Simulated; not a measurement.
# Ti2Sc2O4, r2SCAN with spin-orbit coupling: a self-consistent calculation at fixed positions

Program: an electronic-structure code (development build), plane waves with its own PAW datasets. The cell is a known structure type with other elements put in, then strained and with its atoms displaced. It was generated, and needn't be a real material.

## Input

Lengths are in Å, energies in eV and positions fractional. Keys for the starting density, mixing and convergence are left out.

```yaml
crystal:
  lattice:
    - [3.323426, -0.006486, -0.061535]
    - [-1.66733, 2.893476, 0.015062]
    - [-0.217598, -0.064129, 11.411022]
  atoms:
    - { symbol: Ti, position: [0.327119, 0.728303, 0.247362], spin: 1, spin_axis: [-0.01907, -0.00562, 0.9998] }
    - { symbol: Ti, position: [0.706298, 0.345984, 0.760355], spin: 1, spin_axis: [-0.01907, -0.00562, 0.9998] }
    - { symbol: Sc, position: [0.997319, 0.966384, 0.009958] }
    - { symbol: Sc, position: [0.000507, 0.028169, 0.504135] }
    - { symbol: O, position: [0.363064, 0.668894, 0.100554] }
    - { symbol: O, position: [0.596399, 0.341039, 0.562975] }
    - { symbol: O, position: [0.343236, 0.605852, 0.411284] }
    - { symbol: O, position: [0.610557, 0.353094, 0.915477] }
kpoints:
  mp_grid: { grid: [6, 6, 2], shift: [0.0, 0.0, 0.0] }
magnetization:
  noncollinear: true
  spin_orbit: true
scf:
  occupations: { method: gaussian, width: 0.1765 }
hamiltonian:
  pseudopotentials: { kind: paw_fr }
  xc: r2scan
basis:
  ecutwfc: 500
```

## Result

- Free energy: -11571.7779 eV per cell, -1446.4722 eV per atom (its zero depends on the PAW datasets)
- Energy extrapolated to zero smearing: -11571.7602 eV per cell
- Valence electrons: 70
- k-points at the start of the run: 72
- Spin: spinor wavefunctions
- Total spin moment of the cell: about (0.0, 0.0, 2.0) μB

Electrons near each atom are the smooth valence density's integral over a sphere (radii in Å: Ti 1.40, Sc 1.40, O 0.95). The spheres may overlap, only waves up to 11 Å⁻¹ are summed, and the values aren't ionic charges. The spin moments are the program's own, under a smooth weight round each atom that overlaps its neighbours', so an atom can show some of a neighbour's spin and they needn't add up to the total.

| Atom | Electrons | Spin moment (x, y, z), μB |
|---|---|---|
| Ti 1 | 11.71 | -0.01, 0.00, 0.52 |
| Ti 2 | 11.05 | -0.01, 0.00, 0.69 |
| Sc 3 | 9.85 | 0.00, 0.00, 0.06 |
| Sc 4 | 10.36 | 0.00, 0.00, 0.02 |
| O 5 | 5.90 | 0.00, 0.00, 0.06 |
| O 6 | 5.84 | 0.00, 0.00, 0.04 |
| O 7 | 5.81 | 0.00, 0.00, 0.03 |
| O 8 | 5.83 | 0.00, 0.00, 0.04 |

Long-wave Fourier components of the smooth valence density, as its integral over the cell times exp(-iG·r), in electrons:

| h k l | d, Å | Re | Im |
|---|---|---|---|
| 0 0 1 | 11.405 | 0.26 | -1.75 |
| 0 0 2 | 5.702 | 8.48 | -0.03 |
| 0 0 3 | 3.801 | -5.43 | -0.78 |
| 0 1 0 | 2.890 | -3.57 | 0.74 |
| 1 -1 0 | 2.885 | -0.18 | -1.68 |
| 1 0 0 | 2.875 | -5.27 | -1.10 |
| 0 0 4 | 2.851 | 17.2 | -3.13 |
| 1 -1 -1 | 2.815 | -19.1 | -4.55 |
| 1 0 -1 | 2.813 | 18.8 | 0.00 |
| 0 1 -1 | 2.809 | -18.4 | 5.50 |
| 0 1 1 | 2.794 | 20.0 | 1.00 |
| 1 -1 1 | 2.779 | 16.2 | -0.63 |
| 1 0 1 | 2.763 | -18.5 | 1.92 |
| 1 0 -2 | 2.607 | 11.5 | 1.09 |

This state isn't known to be the ground state.
